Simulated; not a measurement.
# SH2, PBE: a self-consistent calculation at fixed positions

Program: an electronic-structure code (development build), plane waves with its own PAW datasets. The system is an isolated atom, molecule or cluster in a periodic box.

## Input

Lengths are in Å, energies in eV and positions fractional. Keys for the starting density, mixing and convergence are left out.

```yaml
crystal:
  lattice:
    - [8.669353, 0.0, 0.0]
    - [0.0, 7.879082, 0.0]
    - [0.0, 0.0, 8.709483]
  atoms:
    - { symbol: S, position: [0.558535768, 0.538526672, 0.566005887] }
    - { symbol: H, position: [0.419406881, 0.461473328, 0.582525612] }
    - { symbol: H, position: [0.580593119, 0.509438049, 0.417474388] }
kpoints:
  mp_grid: { grid: [1, 1, 1], shift: [0.0, 0.0, 0.0] }
magnetization:
  spin_polarized: false
scf:
  occupations: { method: fixed }
  lower_state_search: "off"
hamiltonian:
  pseudopotentials: { kind: paw }
  xc: pbe
basis:
  ecutwfc: 420
```

## Result

- Free energy: -934.0472 eV per cell, -311.3491 eV per atom (its zero depends on the PAW datasets)
- Valence electrons: 8
- k-points at the start of the run: 1
- Spin: not polarised

Electrons near each atom are the smooth valence density's integral over a sphere (radii in Å: S 1.32, H 0.66). The spheres may overlap, only waves up to 11 Å⁻¹ are summed, and the values aren't ionic charges.

| Atom | Electrons |
|---|---|
| S 1 | 5.63 |
| H 2 | 0.74 |
| H 3 | 0.77 |

Long-wave Fourier components of the smooth valence density, as its integral over the cell times exp(-iG·r), in electrons:

| h k l | d, Å | Re | Im |
|---|---|---|---|
| 0 0 1 | 8.710 | -6.63 | 2.27 |
| 1 0 0 | 8.669 | -6.72 | 2.02 |
| 0 1 0 | 7.879 | -6.89 | 1.15 |
| 1 0 1 | 6.144 | 5.17 | -3.54 |
| 1 0 -1 | 6.144 | 6.00 | 0.24 |
| 0 1 1 | 5.843 | 5.38 | -2.87 |
| 0 1 -1 | 5.843 | 6.06 | 0.95 |
| 1 1 0 | 5.831 | 5.34 | -2.72 |
| 1 -1 0 | 5.831 | 6.25 | -0.74 |
| 1 1 1 | 4.845 | -3.84 | 3.68 |
| 1 1 -1 | 4.845 | -5.06 | 0.82 |
| 1 -1 1 | 4.845 | -5.16 | 2.35 |
| 1 -1 -1 | 4.845 | -5.23 | -1.17 |
| 0 0 2 | 4.355 | 3.60 | -3.07 |

This state isn't known to be the ground state.
